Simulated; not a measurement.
# BaAg2Si2, a composed functional: a self-consistent calculation at fixed positions

Program: an electronic-structure code (development build), plane waves with its own PAW datasets. The cell is a known structure type with other elements put in, then strained and with its atoms displaced. It was generated, and needn't be a real material.

## Input

Lengths are in Å, energies in eV and positions fractional. Keys for the starting density, mixing and convergence are left out.

```yaml
crystal:
  lattice:
    - [0.005831, 4.613202, -0.015474]
    - [4.588587, 0.005831, 0.010477]
    - [2.284848, 2.327773, -5.500101]
  atoms:
    - { symbol: Ba, position: [0.999068, 0.998551, 0.005222] }
    - { symbol: Ag, position: [0.742759, 0.254858, 0.502649] }
    - { symbol: Ag, position: [0.242845, 0.752973, 0.502022] }
    - { symbol: Si, position: [0.377617, 0.367578, 0.239879] }
    - { symbol: Si, position: [0.62467, 0.635201, 0.750165] }
kpoints:
  mp_grid: { grid: [4, 4, 4], shift: [0.5, 0.0, 0.5] }
magnetization:
  spin_polarized: false
scf:
  occupations: { method: cold, width: 0.0103 }
  lower_state_search: "off"
hamiltonian:
  pseudopotentials: { kind: paw }
  xc: { exchange: { pbe: 0.52, rpbe: 0.48 }, correlation: lyp }
basis:
  ecutwfc: 420
```

## Result

- Free energy: -22408.8750 eV per cell, -4481.7750 eV per atom (its zero depends on the PAW datasets)
- Energy extrapolated to zero smearing: -22408.8750 eV per cell
- Valence electrons: 56
- k-points at the start of the run: 32
- Spin: not polarised

Electrons near each atom are the smooth valence density's integral over a sphere (radii in Å: Ba 1.40, Ag 1.40, Si 1.40). The spheres may overlap, only waves up to 11 Å⁻¹ are summed, and the values aren't ionic charges.

| Atom | Electrons |
|---|---|
| Ba 1 | 7.39 |
| Ag 2 | 18.11 |
| Ag 3 | 18.11 |
| Si 4 | 3.15 |
| Si 5 | 3.17 |

Long-wave Fourier components of the smooth valence density, as its integral over the cell times exp(-iG·r), in electrons:

| h k l | d, Å | Re | Im |
|---|---|---|---|
| 0 0 1 | 5.497 | -26.2 | 0.27 |
| 1 0 1 | 4.264 | 2.36 | -0.23 |
| 1 0 0 | 4.244 | 2.44 | 0.05 |
| 0 1 0 | 4.241 | 2.51 | 0.08 |
| 0 1 1 | 4.228 | 2.49 | -0.21 |
| 1 1 1 | 3.257 | -20.2 | -0.19 |
| 1 -1 0 | 3.249 | -20.1 | -1.88 |
| 1 0 2 | 2.879 | 4.48 | -0.12 |
| 0 1 -1 | 2.870 | 4.58 | 0.08 |
| 1 0 -1 | 2.860 | 4.40 | 0.07 |
| 0 1 2 | 2.857 | 3.98 | -0.10 |
| 1 -1 1 | 2.807 | 26.9 | 1.22 |
| 1 1 2 | 2.804 | 27.2 | -0.35 |
| 1 1 0 | 2.801 | 26.9 | 0.54 |

This state isn't known to be the ground state.
